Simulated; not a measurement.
# In3PrOs2Si2Y, a composed functional: a self-consistent calculation at fixed positions

Program: an electronic-structure code (development build), plane waves with its own PAW datasets. The cell is a stack of two films. It was generated, and needn't be a real material.

## Input

Lengths are in Å, energies in eV and positions fractional. Keys for the starting density, mixing and convergence are left out.

```yaml
crystal:
  lattice:
    - [4.324531, -0.012267, -0.005531]
    - [0.012267, -4.330864, 0.001942]
    - [-0.012834, -0.004506, 10.114909]
  atoms:
    - { symbol: In, position: [0.931799, 0.250152, 0.114595] }
    - { symbol: In, position: [0.493294, 0.760236, 0.142175] }
    - { symbol: In, position: [0.892014, 0.761558, 0.379653] }
    - { symbol: Pr, position: [0.458112, 0.254613, 0.394778], spin: 0.0 }
    - { symbol: Os, position: [0.680835, 0.38085, 0.926488], spin: 2.0 }
    - { symbol: Os, position: [0.15911, 0.921252, 0.925107], spin: 0.0 }
    - { symbol: Si, position: [0.667297, 0.903708, 0.796162] }
    - { symbol: Si, position: [0.670709, 0.841833, 0.630038] }
    - { symbol: "Y", position: [0.234144, 0.41735, 0.715641] }
kpoints:
  mp_grid: { grid: [4, 4, 2], shift: [0.0, 0.0, 0.0] }
magnetization:
  spin_polarized: true
scf:
  occupations: { method: fermi_dirac }
hamiltonian:
  pseudopotentials: { kind: paw }
  xc: { exchange: { pbe: 0.19, b88: 0.81 }, correlation: vwn5 }
basis:
  ecutwfc: 420
```

## Result

- Free energy: -52245.3022 eV per cell, -5805.0336 eV per atom (its zero depends on the PAW datasets)
- Energy extrapolated to zero smearing: -52245.1422 eV per cell
- Valence electrons: 103
- k-points at the start of the run: 20
- Spin: collinear
- Total spin moment of the cell: about -2.5 μB

Electrons near each atom are the smooth valence density's integral over a sphere (radii in Å: In 1.40, Pr 1.40, Os 1.40, Si 1.40, Y 1.40). The spheres may overlap, only waves up to 11 Å⁻¹ are summed, and the values aren't ionic charges. The spin moments are the program's own, from other spheres that don't overlap.

| Atom | Electrons | Spin moment, μB |
|---|---|---|
| In 1 | 12.00 | 0.00 |
| In 2 | 11.65 | 0.00 |
| In 3 | 11.72 | -0.03 |
| Pr 4 | 10.62 | -2.22 |
| Os 5 | 15.10 | 0.01 |
| Os 6 | 14.90 | 0.01 |
| Si 7 | 4.50 | 0.00 |
| Si 8 | 4.10 | 0.00 |
| Y 9 | 8.97 | 0.00 |

Long-wave Fourier components of the smooth valence density, as its integral over the cell times exp(-iG·r), in electrons:

| h k l | d, Å | Re | Im |
|---|---|---|---|
| 0 0 1 | 10.115 | 22.1 | -3.73 |
| 0 0 2 | 5.057 | 7.76 | 15.4 |
| 0 1 0 | 4.331 | -0.42 | -1.58 |
| 1 0 0 | 4.324 | -1.43 | 5.07 |
| 0 1 1 | 3.982 | 7.10 | -7.56 |
| 1 0 -1 | 3.980 | -5.76 | 0.43 |
| 0 1 -1 | 3.980 | -2.23 | -0.74 |
| 1 0 1 | 3.973 | 11.2 | 2.23 |
| 0 0 3 | 3.372 | 3.15 | -7.84 |
| 0 1 2 | 3.291 | 3.34 | -0.39 |
| 1 0 -2 | 3.291 | 5.03 | 2.82 |
| 0 1 -2 | 3.288 | 4.99 | -6.45 |
| 1 0 2 | 3.283 | -0.27 | 7.24 |
| 1 1 0 | 3.069 | 8.76 | -5.89 |

This state isn't known to be the ground state. An open f shell has many self-consistent states, and a run often ends in a higher one.
